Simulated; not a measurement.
# Ru2Al4F8, a composed functional: a self-consistent calculation at fixed positions

Program: an electronic-structure code (development build), plane waves with its own PAW datasets. The cell is a known structure type with other elements put in, then strained and with its atoms displaced. It was generated, and needn't be a real material.

## Input

Lengths are in Å, energies in eV and positions fractional. Keys for the starting density, mixing and convergence are left out.

```yaml
crystal:
  lattice:
    - [0.014428, 4.214187, 4.213281]
    - [4.22532, -0.002452, 4.23016]
    - [4.228708, 4.234455, -0.00584]
  atoms:
    - { symbol: Ru, position: [0.993585, 0.005893, 0.998986] }
    - { symbol: Ru, position: [0.236968, 0.236434, 0.271954] }
    - { symbol: Al, position: [0.647349, 0.628421, 0.621267] }
    - { symbol: Al, position: [0.124525, 0.608986, 0.626607] }
    - { symbol: Al, position: [0.606877, 0.65026, 0.133026] }
    - { symbol: Al, position: [0.618766, 0.137994, 0.609906] }
    - { symbol: F, position: [0.378539, 0.367735, 0.369421] }
    - { symbol: F, position: [0.360201, 0.879238, 0.89308] }
    - { symbol: F, position: [0.376745, 0.371945, 0.868127] }
    - { symbol: F, position: [0.868325, 0.379164, 0.874462] }
    - { symbol: F, position: [0.88652, 0.382628, 0.364489] }
    - { symbol: F, position: [0.850996, 0.881498, 0.887346] }
    - { symbol: F, position: [0.390439, 0.85694, 0.381646] }
    - { symbol: F, position: [0.885098, 0.870383, 0.357122] }
kpoints:
  mp_grid: { grid: [4, 4, 4], shift: [0.5, 0.5, 0.0] }
magnetization:
  spin_polarized: false
scf:
  occupations: { method: gaussian, width: 0.0302 }
  lower_state_search: "off"
hamiltonian:
  pseudopotentials: { kind: paw }
  xc:
    exchange: { pbe: { weight: 1.0, kappa: 1.284, mu: 0.2629 } }
    correlation: lyp
basis:
  ecutwfc: 420
```

## Result

- Free energy: -20516.0583 eV per cell, -1465.4327 eV per atom (its zero depends on the PAW datasets)
- Energy extrapolated to zero smearing: -20516.0562 eV per cell
- Valence electrons: 100
- k-points at the start of the run: 32
- Spin: not polarised

Electrons near each atom are the smooth valence density's integral over a sphere (radii in Å: Ru 1.40, Al 1.40, F 0.96). The spheres may overlap, only waves up to 11 Å⁻¹ are summed, and the values aren't ionic charges.

| Atom | Electrons |
|---|---|
| Ru 1 | 16.81 |
| Ru 2 | 16.64 |
| Al 3 | 2.41 |
| Al 4 | 2.35 |
| Al 5 | 2.53 |
| Al 6 | 2.34 |
| F 7 | 6.91 |
| F 8 | 6.91 |
| F 9 | 6.82 |
| F 10 | 6.90 |
| F 11 | 6.97 |
| F 12 | 6.88 |
| F 13 | 6.90 |
| F 14 | 6.95 |

Long-wave Fourier components of the smooth valence density, as its integral over the cell times exp(-iG·r), in electrons:

| h k l | d, Å | Re | Im |
|---|---|---|---|
| 0 0 1 | 4.888 | 10.2 | -12.2 |
| 0 1 0 | 4.883 | 11.7 | -11.0 |
| 1 1 1 | 4.879 | 11.1 | 11.2 |
| 1 0 0 | 4.857 | 11.6 | -10.0 |
| 1 0 1 | 4.226 | 0.29 | 1.17 |
| 1 1 0 | 4.225 | -0.89 | -1.98 |
| 0 1 1 | 4.220 | 2.72 | 0.24 |
| 0 1 -1 | 2.996 | 19.4 | 1.82 |
| 1 1 2 | 2.992 | 19.5 | -3.41 |
| 1 2 1 | 2.990 | 19.5 | 0.01 |
| 1 0 -1 | 2.982 | 19.4 | 3.93 |
| 1 -1 0 | 2.979 | 19.8 | 0.99 |
| 2 1 1 | 2.979 | 19.7 | 0.93 |
| 1 0 2 | 2.554 | 8.40 | 7.02 |

This state isn't known to be the ground state.
